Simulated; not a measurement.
# NaCd4As3, HSE06: a self-consistent calculation at fixed positions

Program: an electronic-structure code (development build), plane waves with its own PAW datasets. The cell matches entry 4326071 of the Crystallography Open Database, at 1.005 times its volume per atom.

## Input

Lengths are in Å, energies in eV and positions fractional. Keys for the starting density, mixing and convergence are left out.

```yaml
crystal:
  lattice:
    - [2.230931, 3.864079, 0.0]
    - [-2.230931, 3.864079, 0.0]
    - [0.0, -2.576053, 11.245303]
  atoms:
    - { symbol: Na, position: [0.5, 0.5, 0.5] }
    - { symbol: Cd, position: [0.09568, 0.09568, 0.28704] }
    - { symbol: Cd, position: [0.90432, 0.90432, 0.71296] }
    - { symbol: Cd, position: [0.29908, 0.29908, 0.89724] }
    - { symbol: Cd, position: [0.70092, 0.70092, 0.10276] }
    - { symbol: As, position: [0.22053, 0.22053, 0.66159] }
    - { symbol: As, position: [0.77947, 0.77947, 0.33841] }
    - { symbol: As, position: [0.0, 0.0, 0.0] }
kpoints:
  mp_grid: { grid: [3, 3, 1], shift: [0, 0, 0] }
magnetization:
  spin_polarized: false
scf:
  occupations: { method: fermi_dirac }
hamiltonian:
  pseudopotentials: { kind: paw }
  xc: hse06
basis:
  ecutwfc: 420
```

## Result

The hybrid ran on the mesh above. Its free energy and density were then corrected to a 5×5×2 mesh, by adding the change that a PBE run showed between the two meshes.

- Free energy: -49092.9805 eV per cell, -6136.6226 eV per atom (its zero depends on the PAW datasets)
- Valence electrons: 134
- k-points at the start of the run: 4
- Spin: not polarised

Electrons near each atom are the smooth valence density's integral over a sphere (radii in Å: Na 1.40, Cd 1.40, As 1.40). The spheres may overlap, only waves up to 11 Å⁻¹ are summed, and the values aren't ionic charges.

| Atom | Electrons |
|---|---|
| Na 1 | 8.23 |
| Cd 2 | 18.77 |
| Cd 3 | 18.77 |
| Cd 4 | 18.69 |
| Cd 5 | 18.69 |
| As 6 | 14.15 |
| As 7 | 14.15 |
| As 8 | 14.08 |

Long-wave Fourier components of the smooth valence density, as its integral over the cell times exp(-iG·r), in electrons:

| h k l | d, Å | Re | Im |
|---|---|---|---|
| 0 0 1 | 11.245 | 12.4 | 0.00 |
| 0 0 2 | 5.623 | -12.3 | 0.00 |
| 0 1 0 | 3.839 | 24.8 | 0.00 |
| 1 0 0 | 3.839 | 24.8 | 0.00 |
| 1 1 -1 | 3.839 | 24.8 | 0.00 |
| 0 1 -1 | 3.767 | -16.7 | 0.00 |
| 1 0 -1 | 3.767 | -16.7 | 0.00 |
| 1 1 0 | 3.767 | -16.7 | 0.00 |
| 0 0 3 | 3.748 | 35.9 | 0.00 |
| 0 1 1 | 3.513 | 22.5 | 0.00 |
| 1 0 1 | 3.513 | 22.5 | 0.00 |
| 1 1 -2 | 3.513 | 22.5 | 0.00 |
| 0 1 -2 | 3.353 | -36.1 | 0.00 |
| 1 0 -2 | 3.353 | -36.1 | 0.00 |

This state isn't known to be the ground state.
